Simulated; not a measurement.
# Nd4Pd3P4, PBE: a self-consistent calculation at fixed positions

Program: an electronic-structure code (development build), plane waves with its own PAW datasets. The cell is a crystal's, with a point defect. It was generated, and needn't be a real material.

## Input

Lengths are in Å, energies in eV and positions fractional. Keys for the starting density, mixing and convergence are left out.

```yaml
crystal:
  lattice:
    - [6.294983, 3.629537, 0.006415]
    - [-2.103334, 3.63821, -0.009563]
    - [2.11036, 3.622174, 7.654956]
  atoms:
    - { symbol: Nd, position: [0.247244, 0.241366, 0.480568] }
    - { symbol: Nd, position: [0.751255, 0.764437, 0.493793] }
    - { symbol: Nd, position: [0.986415, 0.009021, 0.007107] }
    - { symbol: Nd, position: [0.488108, 0.486217, 0.004603] }
    - { symbol: Pd, position: [0.444686, 0.114254, 0.772065] }
    - { symbol: Pd, position: [0.979379, 0.649691, 0.749704] }
    - { symbol: Pd, position: [0.53148, 0.884814, 0.266201] }
    - { symbol: P, position: [0.306992, 0.705566, 0.731379] }
    - { symbol: P, position: [0.81291, 0.16709, 0.749908] }
    - { symbol: P, position: [0.17777, 0.933642, 0.264759] }
    - { symbol: P, position: [0.71102, 0.401635, 0.261132] }
kpoints:
  mp_grid: { grid: [3, 5, 3], shift: [0.0, 0.5, 0.5] }
magnetization:
  spin_polarized: false
scf:
  occupations: { method: fermi_dirac }
  lower_state_search: "off"
hamiltonian:
  pseudopotentials: { kind: paw }
  xc: pbe
basis:
  ecutwfc: 420
```

## Result

- Free energy: -53271.5523 eV per cell, -4842.8684 eV per atom (its zero depends on the PAW datasets)
- Energy extrapolated to zero smearing: -53270.3230 eV per cell
- Valence electrons: 130
- k-points at the start of the run: 23
- Spin: not polarised

Electrons near each atom are the smooth valence density's integral over a sphere (radii in Å: Nd 1.40, Pd 1.40, P 1.39). The spheres may overlap, only waves up to 11 Å⁻¹ are summed, and the values aren't ionic charges.

| Atom | Electrons |
|---|---|
| Nd 1 | 11.60 |
| Nd 2 | 11.53 |
| Nd 3 | 11.52 |
| Nd 4 | 11.51 |
| Pd 5 | 17.57 |
| Pd 6 | 17.59 |
| Pd 7 | 17.49 |
| P 8 | 4.99 |
| P 9 | 4.71 |
| P 10 | 4.54 |
| P 11 | 4.64 |

Long-wave Fourier components of the smooth valence density, as its integral over the cell times exp(-iG·r), in electrons:

| h k l | d, Å | Re | Im |
|---|---|---|---|
| 0 0 1 | 7.657 | -0.58 | 13.8 |
| 1 0 1 | 6.569 | 5.20 | 15.5 |
| 1 0 0 | 6.560 | -13.9 | 0.10 |
| 1 0 2 | 4.180 | 13.6 | -6.18 |
| 1 0 -1 | 4.173 | -5.88 | -14.6 |
| 0 1 0 | 4.057 | 15.2 | 9.85 |
| 0 1 1 | 4.048 | 4.64 | -12.0 |
| 0 0 2 | 3.828 | -17.4 | 8.23 |
| 1 -1 0 | 3.640 | 6.91 | -12.8 |
| 1 1 1 | 3.636 | 6.44 | -5.12 |
| 2 0 1 | 3.633 | 9.06 | 16.1 |
| 1 -1 1 | 3.293 | 24.6 | -10.3 |
| 1 1 0 | 3.288 | -23.4 | 6.02 |
| 2 0 2 | 3.285 | -26.4 | -2.78 |

This state isn't known to be the ground state.
